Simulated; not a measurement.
# Tm2H4Cr2, PBE: a self-consistent calculation at fixed positions

Program: an electronic-structure code (development build), plane waves with its own PAW datasets. The cell is a known structure type with other elements put in, at an estimated volume. It was generated, and needn't be a real material.

## Input

Lengths are in Å, energies in eV and positions fractional. Keys for the starting density, mixing and convergence are left out.

```yaml
crystal:
  lattice:
    - [3.32266479, 0.0, 0.0]
    - [0.0, 3.32266479, 0.0]
    - [0.0, 0.0, 8.4299477]
  atoms:
    - { symbol: Tm, position: [0.25, 0.25, 0.23632], spin: 2.0 }
    - { symbol: Tm, position: [0.75, 0.75, 0.76368], spin: -2.0 }
    - { symbol: H, position: [0.75, 0.25, 0.0] }
    - { symbol: H, position: [0.25, 0.75, 0.0] }
    - { symbol: H, position: [0.75, 0.75, 0.33565] }
    - { symbol: H, position: [0.25, 0.25, 0.66435] }
    - { symbol: Cr, position: [0.75, 0.25, 0.5], spin: 3.0 }
    - { symbol: Cr, position: [0.25, 0.75, 0.5], spin: -3.0 }
kpoints:
  mp_grid: { grid: [5, 5, 2], shift: [0.0, 0.0, 0.5] }
magnetization:
  spin_polarized: true
scf:
  occupations: { method: fermi_dirac }
hamiltonian:
  pseudopotentials: { kind: paw }
  xc: pbe
basis:
  ecutwfc: 420
```

## Result

- Free energy: -32640.0227 eV per cell, -4080.0028 eV per atom (its zero depends on the PAW datasets)
- Energy extrapolated to zero smearing: -32639.8056 eV per cell
- Valence electrons: 78
- k-points at the start of the run: 9
- Spin: collinear
- Total spin moment of the cell: about 0.0 μB

Electrons near each atom are the smooth valence density's integral over a sphere (radii in Å: Tm 1.40, H 0.66, Cr 1.40). The spheres may overlap, only waves up to 11 Å⁻¹ are summed, and the values aren't ionic charges. The spin moments are the program's own, from other spheres that don't overlap.

| Atom | Electrons | Spin moment, μB |
|---|---|---|
| Tm 1 | 21.01 | 1.35 |
| Tm 2 | 21.01 | -1.35 |
| H 3 | 0.58 | 0.00 |
| H 4 | 0.58 | 0.00 |
| H 5 | 0.61 | 0.00 |
| H 6 | 0.61 | 0.00 |
| Cr 7 | 14.01 | 1.06 |
| Cr 8 | 14.01 | -1.06 |

Long-wave Fourier components of the smooth valence density, as its integral over the cell times exp(-iG·r), in electrons:

| h k l | d, Å | Re | Im |
|---|---|---|---|
| 0 0 1 | 8.430 | -21.7 | 0.00 |
| 0 0 2 | 4.215 | -12.7 | 0.00 |
| 0 1 1 | 3.091 | -30.9 | 0.00 |
| 0 1 -1 | 3.091 | 30.9 | 0.00 |
| 1 0 1 | 3.091 | -30.9 | 0.00 |
| 1 0 -1 | 3.091 | 30.9 | 0.00 |
| 0 0 3 | 2.810 | -22.8 | 0.00 |
| 0 1 2 | 2.609 | -5.81 | 0.00 |
| 0 1 -2 | 2.609 | 5.81 | 0.00 |
| 1 0 2 | 2.609 | -5.82 | 0.00 |
| 1 0 -2 | 2.609 | 5.82 | 0.00 |
| 1 1 0 | 2.349 | -11.1 | 0.00 |
| 1 -1 0 | 2.349 | 11.1 | 0.00 |
| 1 1 1 | 2.263 | -15.7 | 0.00 |

This state isn't known to be the ground state. An open f shell has many self-consistent states, and a run often ends in a higher one.
